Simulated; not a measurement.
# PbO2H2Br2, PBE: a self-consistent calculation at fixed positions

Program: an electronic-structure code (development build), plane waves with its own PAW datasets. The system is an isolated atom, molecule or cluster in a periodic box.

## Input

Lengths are in Å, energies in eV and positions fractional. Keys for the starting density, mixing and convergence are left out.

```yaml
crystal:
  lattice:
    - [13.457499, 0.0, 0.0]
    - [0.0, 13.457499, 0.0]
    - [0.0, 0.0, 13.457499]
  atoms:
    - { symbol: Pb, position: [0.5, 0.5, 0.5] }
    - { symbol: O, position: [0.657493616, 0.5, 0.5] }
    - { symbol: H, position: [0.687959902, 0.5, 0.565391052] }
    - { symbol: O, position: [0.5, 0.657493616, 0.5] }
    - { symbol: H, position: [0.5, 0.687959902, 0.565391052] }
    - { symbol: Br, position: [0.307389036, 0.5, 0.5] }
    - { symbol: Br, position: [0.5, 0.307389036, 0.5] }
kpoints:
  mp_grid: { grid: [1, 1, 1], shift: [0.0, 0.0, 0.0] }
magnetization:
  spin_polarized: false
scf:
  occupations: { method: fermi_dirac }
  lower_state_search: "off"
hamiltonian:
  pseudopotentials: { kind: paw }
  xc: pbe
basis:
  ecutwfc: 420
```

## Result

- Free energy: -18637.3813 eV per cell, -2662.4830 eV per atom (its zero depends on the PAW datasets)
- Energy extrapolated to zero smearing: -18637.3799 eV per cell
- Valence electrons: 42
- k-points at the start of the run: 1
- Spin: not polarised

Electrons near each atom are the smooth valence density's integral over a sphere (radii in Å: Pb 1.40, O 0.95, H 0.66, Br 1.40). The spheres may overlap, only waves up to 11 Å⁻¹ are summed, and the values aren't ionic charges.

| Atom | Electrons |
|---|---|
| Pb 1 | 12.01 |
| O 2 | 5.75 |
| H 3 | 1.04 |
| O 4 | 5.75 |
| H 5 | 1.04 |
| Br 6 | 6.00 |
| Br 7 | 6.00 |

Long-wave Fourier components of the smooth valence density, as its integral over the cell times exp(-iG·r), in electrons:

| h k l | d, Å | Re | Im |
|---|---|---|---|
| 0 0 1 | 13.457 | -40.5 | 0.58 |
| 0 1 0 | 13.457 | -32.9 | -0.46 |
| 1 0 0 | 13.457 | -32.9 | -0.46 |
| 0 1 1 | 9.516 | 31.5 | -0.10 |
| 0 1 -1 | 9.516 | 32.0 | 0.73 |
| 1 0 1 | 9.516 | 31.5 | -0.10 |
| 1 0 -1 | 9.516 | 32.0 | 0.73 |
| 1 1 0 | 9.516 | 24.4 | 0.57 |
| 1 -1 0 | 9.516 | 24.4 | 0.00 |
| 1 1 1 | 7.770 | -23.1 | -0.04 |
| 1 1 -1 | 7.770 | -24.1 | -0.56 |
| 1 -1 1 | 7.770 | -23.6 | 0.26 |
| 1 -1 -1 | 7.770 | -23.6 | -0.26 |
| 0 0 2 | 6.729 | 36.5 | -1.01 |

This state isn't known to be the ground state.
